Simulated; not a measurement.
# Al4Pr2Ni4Se9, PBE: a self-consistent calculation at fixed positions

Program: an electronic-structure code (development build), plane waves with its own PAW datasets. The cell is a stack of two films. It was generated, and needn't be a real material.

## Input

Lengths are in Å, energies in eV and positions fractional. Keys for the starting density, mixing and convergence are left out.

```yaml
crystal:
  lattice:
    - [4.784358, 0.070231, -0.052065]
    - [0.076807, 5.233011, 0.087032]
    - [-0.165035, 0.252253, 15.384028]
  atoms:
    - { symbol: Al, position: [0.800956, 0.83184, 0.046947] }
    - { symbol: Al, position: [0.52408, 0.304431, 0.231481] }
    - { symbol: Al, position: [0.177297, 0.825681, 0.144495] }
    - { symbol: Al, position: [0.893097, 0.331772, 0.328984] }
    - { symbol: Pr, position: [0.98863, 0.285022, 0.083669] }
    - { symbol: Pr, position: [0.68498, 0.815151, 0.282971] }
    - { symbol: Ni, position: [0.501767, 0.042751, 0.093734] }
    - { symbol: Ni, position: [0.211237, 0.559348, 0.274666] }
    - { symbol: Ni, position: [0.469654, 0.562737, 0.103622] }
    - { symbol: Ni, position: [0.210386, 0.06116, 0.260015] }
    - { symbol: Se, position: [0.064595, 0.215742, 0.511606] }
    - { symbol: Se, position: [0.620315, 0.258587, 0.728437] }
    - { symbol: Se, position: [0.068206, 0.211427, 0.924999] }
    - { symbol: Se, position: [0.125086, 0.573542, 0.425084] }
    - { symbol: Se, position: [0.56363, 0.561355, 0.628417] }
    - { symbol: Se, position: [0.066885, 0.568668, 0.825734] }
    - { symbol: Se, position: [0.78061, 0.893455, 0.475081] }
    - { symbol: Se, position: [0.239002, 0.884655, 0.688411] }
    - { symbol: Se, position: [0.763391, 0.881011, 0.879453] }
kpoints:
  mp_grid: { grid: [4, 4, 2], shift: [0.0, 0.0, 0.0] }
magnetization:
  spin_polarized: false
scf:
  occupations: { method: fermi_dirac }
  lower_state_search: "off"
hamiltonian:
  pseudopotentials: { kind: paw }
  xc: pbe
basis:
  ecutwfc: 420
```

## Result

- Free energy: -88592.3491 eV per cell, -4662.7552 eV per atom (its zero depends on the PAW datasets)
- Energy extrapolated to zero smearing: -88591.8649 eV per cell
- Valence electrons: 254
- k-points at the start of the run: 20
- Spin: not polarised

Electrons near each atom are the smooth valence density's integral over a sphere (radii in Å: Al 1.40, Pr 1.40, Ni 1.38, Se 1.40). The spheres may overlap, only waves up to 11 Å⁻¹ are summed, and the values aren't ionic charges.

| Atom | Electrons |
|---|---|
| Al 1 | 3.04 |
| Al 2 | 3.19 |
| Al 3 | 3.33 |
| Al 4 | 2.85 |
| Pr 5 | 10.86 |
| Pr 6 | 10.75 |
| Ni 7 | 18.18 |
| Ni 8 | 18.27 |
| Ni 9 | 17.99 |
| Ni 10 | 18.18 |
| Se 11 | 15.13 |
| Se 12 | 15.02 |
| Se 13 | 15.24 |
| Se 14 | 15.32 |
| Se 15 | 15.08 |
| Se 16 | 14.98 |
| Se 17 | 15.10 |
| Se 18 | 14.81 |
| Se 19 | 15.07 |

Long-wave Fourier components of the smooth valence density, as its integral over the cell times exp(-iG·r), in electrons:

| h k l | d, Å | Re | Im |
|---|---|---|---|
| 0 0 1 | 15.375 | 5.28 | -17.9 |
| 0 0 2 | 7.687 | -16.2 | -8.32 |
| 0 1 0 | 5.229 | 1.83 | 4.53 |
| 0 0 3 | 5.125 | -12.6 | -6.17 |
| 0 1 1 | 5.002 | 13.2 | -14.8 |
| 0 1 -1 | 4.901 | 3.73 | -13.0 |
| 1 0 0 | 4.782 | 11.1 | -22.0 |
| 1 0 -1 | 4.595 | 13.2 | -1.89 |
| 1 0 1 | 4.537 | -42.2 | 8.23 |
| 0 1 2 | 4.393 | -3.38 | -13.7 |
| 0 1 -2 | 4.258 | 18.9 | -13.3 |
| 1 0 -2 | 4.102 | 21.4 | -37.0 |
| 1 0 2 | 4.020 | 15.8 | 86.7 |
| 0 0 4 | 3.844 | 1.07 | -7.27 |

This state isn't known to be the ground state.
